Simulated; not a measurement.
# CaSb, PBEsol: a self-consistent calculation at fixed positions

Program: an electronic-structure code (development build), plane waves with its own PAW datasets. The cell is a known structure type with other elements put in, at an estimated volume, with no exact symmetry. It was generated, and needn't be a real material.

## Input

Lengths are in Å, energies in eV and positions fractional. Keys for the starting density, mixing and convergence are left out.

```yaml
crystal:
  lattice:
    - [3.46335604, 0.00062561, 0.00116832]
    - [0.00062561, 3.46273438, 0.00229027]
    - [0.00116832, 0.00229027, 3.46046286]
  atoms:
    - { symbol: Ca, position: [0.066605, 0.006795, 0.003746] }
    - { symbol: Sb, position: [0.510173, 0.534842, 0.479717] }
kpoints:
  mp_grid: { grid: [5, 5, 5], shift: [0.5, 0.5, 0.0] }
magnetization:
  spin_polarized: false
scf:
  occupations: { method: fermi_dirac }
  lower_state_search: "off"
hamiltonian:
  pseudopotentials: { kind: paw }
  xc: pbesol
basis:
  ecutwfc: 420
```

## Result

- Free energy: -8202.4139 eV per cell, -4101.2070 eV per atom (its zero depends on the PAW datasets)
- Energy extrapolated to zero smearing: -8202.3943 eV per cell
- Valence electrons: 25
- k-points at the start of the run: 63
- Spin: not polarised

Electrons near each atom are the smooth valence density's integral over a sphere (radii in Å: Ca 1.40, Sb 1.40). The spheres may overlap, only waves up to 11 Å⁻¹ are summed, and the values aren't ionic charges.

| Atom | Electrons |
|---|---|
| Ca 1 | 8.82 |
| Sb 2 | 13.40 |

Long-wave Fourier components of the smooth valence density, as its integral over the cell times exp(-iG·r), in electrons:

| h k l | d, Å | Re | Im |
|---|---|---|---|
| 1 0 0 | 3.463 | -4.20 | -1.96 |
| 0 1 0 | 3.463 | -3.43 | 1.91 |
| 0 0 1 | 3.461 | -3.59 | -1.43 |
| 0 1 1 | 2.449 | 11.9 | -0.98 |
| 1 1 0 | 2.449 | 11.2 | -4.11 |
| 1 0 1 | 2.449 | 11.5 | -1.51 |
| 1 -1 0 | 2.448 | 11.6 | -0.56 |
| 1 0 -1 | 2.447 | 11.5 | -3.17 |
| 0 1 -1 | 2.446 | 11.5 | -2.58 |
| 1 1 1 | 2.001 | -2.49 | -0.79 |
| 1 -1 -1 | 1.999 | -2.36 | -1.40 |
| 1 -1 1 | 1.998 | -2.18 | -3.01 |
| 1 1 -1 | 1.998 | -2.01 | 0.77 |
| 2 0 0 | 1.732 | 6.62 | -2.66 |

This state isn't known to be the ground state.
